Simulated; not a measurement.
# O4Dy2Fe, a composed functional +U: a self-consistent calculation at fixed positions

Program: an electronic-structure code (development build), plane waves with its own PAW datasets. The cell is a known structure type with other elements put in, at an estimated volume. It was generated, and needn't be a real material.

## Input

Lengths are in Å, energies in eV and positions fractional. Keys for the starting density, mixing and convergence are left out.

```yaml
crystal:
  lattice:
    - [0.0, 3.94405002, 0.0]
    - [3.94405002, 0.0, 0.0]
    - [1.9720245, 1.9720245, -6.37267305]
  atoms:
    - { symbol: O, position: [0.172, 0.172, 0.656] }
    - { symbol: O, position: [0.828, 0.828, 0.344] }
    - { symbol: Dy, position: [0.3524, 0.3524, 0.2952] }
    - { symbol: Dy, position: [0.6476, 0.6476, 0.7048] }
    - { symbol: Fe, position: [0.0, 0.0, 0.0] }
    - { symbol: O, position: [0.5, 0.0, 0.0] }
    - { symbol: O, position: [0.0, 0.5, 0.0] }
kpoints:
  mp_grid: { grid: [5, 5, 3], shift: [0.5, 0.5, 0.0] }
magnetization:
  spin_polarized: false
scf:
  occupations: { method: fermi_dirac }
hamiltonian:
  pseudopotentials: { kind: paw }
  xc:
    exchange: { pbe: { weight: 1.0, kappa: 0.607, mu: 0.2094 } }
    correlation: { pbe: { weight: 1.0, beta: 0.0632 } }
  hubbard:
    projectors: all-electron-ortho-atomic
    sites: [{ species: Dy, l: f, u_eff: 6.18 }]
basis:
  ecutwfc: 420
```

## Result

- Free energy: -27909.7639 eV per cell, -3987.1091 eV per atom (its zero depends on the PAW datasets)
- Energy extrapolated to zero smearing: -27909.5938 eV per cell
- Valence electrons: 80
- k-points at the start of the run: 24
- Spin: not polarised

Electrons near each atom are the smooth valence density's integral over a sphere (radii in Å: O 0.95, Dy 1.40, Fe 1.40). The spheres may overlap, only waves up to 11 Å⁻¹ are summed, and the values aren't ionic charges.

| Atom | Electrons |
|---|---|
| O 1 | 5.55 |
| O 2 | 5.55 |
| Dy 3 | 17.78 |
| Dy 4 | 17.78 |
| Fe 5 | 16.02 |
| O 6 | 5.61 |
| O 7 | 5.61 |

Eigenvalues of the Hubbard occupation matrices (for one spin):

- Dy 3 4f: 0.01 0.01 0.84 0.99 1.00 1.00 1.00
- Dy 4 4f: 0.01 0.01 0.84 0.99 1.00 1.00 1.00

Long-wave Fourier components of the smooth valence density, as its integral over the cell times exp(-iG·r), in electrons:

| h k l | d, Å | Re | Im |
|---|---|---|---|
| 0 0 1 | 6.373 | 9.73 | 0.00 |
| 0 1 0 | 3.768 | -0.13 | 0.00 |
| 0 1 1 | 3.768 | -0.13 | 0.00 |
| 1 0 0 | 3.768 | -0.13 | 0.00 |
| 1 0 1 | 3.768 | -0.13 | 0.00 |
| 0 0 2 | 3.186 | -4.94 | 0.00 |
| 0 1 2 | 2.890 | 25.4 | 0.00 |
| 0 1 -1 | 2.890 | 25.4 | 0.00 |
| 1 0 2 | 2.890 | 25.4 | 0.00 |
| 1 0 -1 | 2.890 | 25.4 | 0.00 |
| 1 1 1 | 2.789 | 35.0 | 0.00 |
| 1 -1 0 | 2.789 | 35.0 | 0.00 |
| 1 1 0 | 2.555 | -8.45 | 0.00 |
| 1 1 2 | 2.555 | -8.45 | 0.00 |

This state isn't known to be the ground state.
